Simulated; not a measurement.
# LiOsF6, PBE: a self-consistent calculation at fixed positions

Program: an electronic-structure code (development build), plane waves with its own PAW datasets. The cell is a known structure type with other elements put in, then strained and with its atoms displaced. It was generated, and needn't be a real material.

## Input

Lengths are in Å, energies in eV and positions fractional. Keys for the starting density, mixing and convergence are left out.

```yaml
crystal:
  lattice:
    - [2.495369, 4.35822, -0.028167]
    - [-2.603329, 4.420551, -0.032473]
    - [0.039863, -2.957776, 4.398824]
  atoms:
    - { symbol: Li, position: [0.492038, 0.511053, 0.490463] }
    - { symbol: Os, position: [0.006744, 0.989218, 0.025694] }
    - { symbol: F, position: [0.251023, 0.893786, 0.774864] }
    - { symbol: F, position: [0.619457, 0.225846, 0.758377] }
    - { symbol: F, position: [0.901472, 0.648954, 0.747124] }
    - { symbol: F, position: [0.767625, 0.141134, 0.253271] }
    - { symbol: F, position: [0.338821, 0.758619, 0.244659] }
    - { symbol: F, position: [0.103205, 0.379483, 0.250968] }
kpoints:
  mp_grid: { grid: [4, 4, 4], shift: [0.5, 0.5, 0.0] }
magnetization:
  spin_polarized: false
scf:
  occupations: { method: fermi_dirac }
  lower_state_search: "off"
hamiltonian:
  pseudopotentials: { kind: paw }
  xc: pbe
basis:
  ecutwfc: 420
```

## Result

- Free energy: -16437.7647 eV per cell, -2054.7206 eV per atom (its zero depends on the PAW datasets)
- Energy extrapolated to zero smearing: -16437.5780 eV per cell
- Valence electrons: 61
- k-points at the start of the run: 32
- Spin: not polarised

Electrons near each atom are the smooth valence density's integral over a sphere (radii in Å: Li 1.40, Os 1.40, F 0.96). The spheres may overlap, only waves up to 11 Å⁻¹ are summed, and the values aren't ionic charges.

| Atom | Electrons |
|---|---|
| Li 1 | 3.46 |
| Os 2 | 16.44 |
| F 3 | 6.71 |
| F 4 | 6.70 |
| F 5 | 6.81 |
| F 6 | 6.84 |
| F 7 | 6.85 |
| F 8 | 6.72 |

Long-wave Fourier components of the smooth valence density, as the integral over the cell of the density times exp(-iG·r), in electrons:

| h k l | d, Å | Re | Im |
|---|---|---|---|
| 0 0 1 | 4.378 | 10.5 | -1.95 |
| 0 1 0 | 4.209 | 11.1 | 0.66 |
| 1 1 -1 | 4.180 | 13.0 | 4.14 |
| 1 0 0 | 4.132 | 11.8 | -1.84 |
| 0 1 -1 | 3.702 | 18.2 | 0.27 |
| 1 0 -1 | 3.643 | 16.1 | 2.02 |
| 1 1 0 | 3.625 | 17.5 | 1.46 |
| 1 1 -2 | 2.647 | 4.10 | -0.05 |
| 0 1 1 | 2.633 | 5.58 | 1.59 |
| 1 0 1 | 2.616 | 5.08 | -3.77 |
| 1 2 -1 | 2.564 | -4.29 | 1.78 |
| 1 -1 0 | 2.549 | -6.53 | -1.68 |
| 2 1 -1 | 2.511 | -2.41 | 2.76 |
| 0 1 -2 | 2.271 | 2.90 | 1.70 |

This state isn't known to be the ground state.
